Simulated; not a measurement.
# Ge8Li8, PBE: a self-consistent calculation at fixed positions

Program: an electronic-structure code (development build), plane waves with its own PAW datasets. The cell is disordered. It was generated, and needn't be a real material.

## Input

Lengths are in Å, energies in eV and positions fractional. Keys for the starting density, mixing and convergence are left out.

```yaml
crystal:
  lattice:
    - [6.435422, -0.16662, 0.260097]
    - [0.491167, 7.212234, -0.57099]
    - [0.583154, 0.970953, 6.147851]
  atoms:
    - { symbol: Ge, position: [0.832561, 0.711805, 0.819572] }
    - { symbol: Ge, position: [0.287892, 0.666145, 0.322009] }
    - { symbol: Ge, position: [0.253438, 0.298498, 0.869621] }
    - { symbol: Ge, position: [0.436912, 0.924493, 0.54498] }
    - { symbol: Ge, position: [0.952628, 0.854052, 0.433856] }
    - { symbol: Ge, position: [0.348539, 0.911275, 0.964372] }
    - { symbol: Ge, position: [0.231978, 0.648924, 0.752003] }
    - { symbol: Ge, position: [0.95632, 0.550342, 0.169608] }
    - { symbol: Li, position: [0.91357, 0.326445, 0.528408] }
    - { symbol: Li, position: [0.032432, 0.026587, 0.765333] }
    - { symbol: Li, position: [0.671554, 0.869102, 0.172315] }
    - { symbol: Li, position: [0.190888, 0.132686, 0.265926] }
    - { symbol: Li, position: [0.541279, 0.49928, 0.030303] }
    - { symbol: Li, position: [0.546089, 0.259656, 0.384251] }
    - { symbol: Li, position: [0.607911, 0.587019, 0.540634] }
    - { symbol: Li, position: [0.644089, 0.16563, 0.881401] }
kpoints:
  mp_grid: { grid: [3, 3, 3], shift: [0.0, 0.5, 0.0] }
magnetization:
  spin_polarized: false
scf:
  occupations: { method: fermi_dirac }
  lower_state_search: "off"
hamiltonian:
  pseudopotentials: { kind: paw }
  xc: pbe
basis:
  ecutwfc: 420
```

## Result

- Free energy: -35996.9537 eV per cell, -2249.8096 eV per atom (its zero depends on the PAW datasets)
- Energy extrapolated to zero smearing: -35996.8546 eV per cell
- Valence electrons: 136
- k-points at the start of the run: 14
- Spin: not polarised

Electrons near each atom are the smooth valence density's integral over a sphere (radii in Å: Ge 1.40, Li 1.40). The spheres may overlap, only waves up to 11 Å⁻¹ are summed, and the values aren't ionic charges.

| Atom | Electrons |
|---|---|
| Ge 1 | 12.97 |
| Ge 2 | 12.99 |
| Ge 3 | 12.76 |
| Ge 4 | 12.91 |
| Ge 5 | 12.87 |
| Ge 6 | 12.95 |
| Ge 7 | 13.08 |
| Ge 8 | 12.81 |
| Li 9 | 2.56 |
| Li 10 | 2.89 |
| Li 11 | 2.87 |
| Li 12 | 2.69 |
| Li 13 | 2.75 |
| Li 14 | 2.54 |
| Li 15 | 2.85 |
| Li 16 | 2.62 |

Long-wave Fourier components of the smooth valence density, as its integral over the cell times exp(-iG·r), in electrons:

| h k l | d, Å | Re | Im |
|---|---|---|---|
| 0 1 0 | 7.223 | -1.81 | 42.6 |
| 1 0 0 | 6.386 | 5.58 | -29.0 |
| 0 0 1 | 6.180 | 2.10 | 10.5 |
| 0 1 1 | 4.891 | -9.31 | -5.84 |
| 1 1 0 | 4.853 | -15.1 | 6.06 |
| 1 0 1 | 4.751 | 7.56 | -12.4 |
| 1 -1 0 | 4.719 | -16.5 | -8.81 |
| 0 1 -1 | 4.522 | -12.5 | -16.0 |
| 1 0 -1 | 4.185 | -6.55 | 1.32 |
| 1 1 1 | 4.127 | -19.2 | -14.0 |
| 1 -1 1 | 3.828 | 1.40 | 4.47 |
| 1 -1 -1 | 3.677 | 4.26 | -15.1 |
| 0 2 0 | 3.612 | -9.31 | 1.66 |
| 1 1 -1 | 3.567 | -17.0 | 2.46 |

This state isn't known to be the ground state.
